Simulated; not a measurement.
# KSn2P2, r2SCAN: a self-consistent calculation at fixed positions

Program: an electronic-structure code (development build), plane waves with its own PAW datasets. The cell is a known structure type with other elements put in, at an estimated volume. It was generated, and needn't be a real material.

## Input

Lengths are in Å, energies in eV and positions fractional. Keys for the starting density, mixing and convergence are left out.

```yaml
crystal:
  lattice:
    - [0.0, 4.210036, 0.0]
    - [4.210036, 0.0, 0.0]
    - [2.105018, 2.105018, -7.038045]
  atoms:
    - { symbol: K, position: [0.0, 0.0, 0.0] }
    - { symbol: Sn, position: [0.75, 0.25, 0.5] }
    - { symbol: Sn, position: [0.25, 0.75, 0.5] }
    - { symbol: P, position: [0.36, 0.36, 0.28] }
    - { symbol: P, position: [0.64, 0.64, 0.72] }
kpoints:
  mp_grid: { grid: [5, 5, 3], shift: [0.5, 0.5, 0.5] }
magnetization:
  spin_polarized: false
scf:
  occupations: { method: fermi_dirac, width: 0.0454 }
  lower_state_search: "off"
hamiltonian:
  pseudopotentials: { kind: paw }
  xc: r2scan
basis:
  ecutwfc: 500
```

## Result

- Free energy: -15136.3366 eV per cell, -3027.2673 eV per atom (its zero depends on the PAW datasets)
- Energy extrapolated to zero smearing: -15136.3269 eV per cell
- Valence electrons: 47
- k-points at the start of the run: 24
- Spin: not polarised

Electrons near each atom are the smooth valence density's integral over a sphere (radii in Å: K 1.40, Sn 1.40, P 1.39). The spheres may overlap, only waves up to 11 Å⁻¹ are summed, and the values aren't ionic charges.

| Atom | Electrons |
|---|---|
| K 1 | 7.82 |
| Sn 2 | 12.47 |
| Sn 3 | 12.47 |
| P 4 | 4.53 |
| P 5 | 4.53 |

Long-wave Fourier components of the smooth valence density, as its integral over the cell times exp(-iG·r), in electrons:

| h k l | d, Å | Re | Im |
|---|---|---|---|
| 0 0 1 | 7.038 | -18.6 | 0.00 |
| 0 1 0 | 4.034 | 2.53 | 0.00 |
| 0 1 1 | 4.034 | 2.53 | 0.00 |
| 1 0 0 | 4.034 | 2.53 | 0.00 |
| 1 0 1 | 4.034 | 2.53 | 0.00 |
| 0 0 2 | 3.519 | 19.6 | 0.00 |
| 0 1 2 | 3.134 | 8.64 | 0.00 |
| 0 1 -1 | 3.134 | 8.64 | 0.00 |
| 1 0 2 | 3.134 | 8.64 | 0.00 |
| 1 0 -1 | 3.134 | 8.64 | 0.00 |
| 1 1 1 | 2.977 | -7.68 | 0.00 |
| 1 -1 0 | 2.977 | -7.67 | 0.00 |
| 1 1 0 | 2.742 | 19.1 | 0.00 |
| 1 1 2 | 2.742 | 19.1 | 0.00 |

This state isn't known to be the ground state.
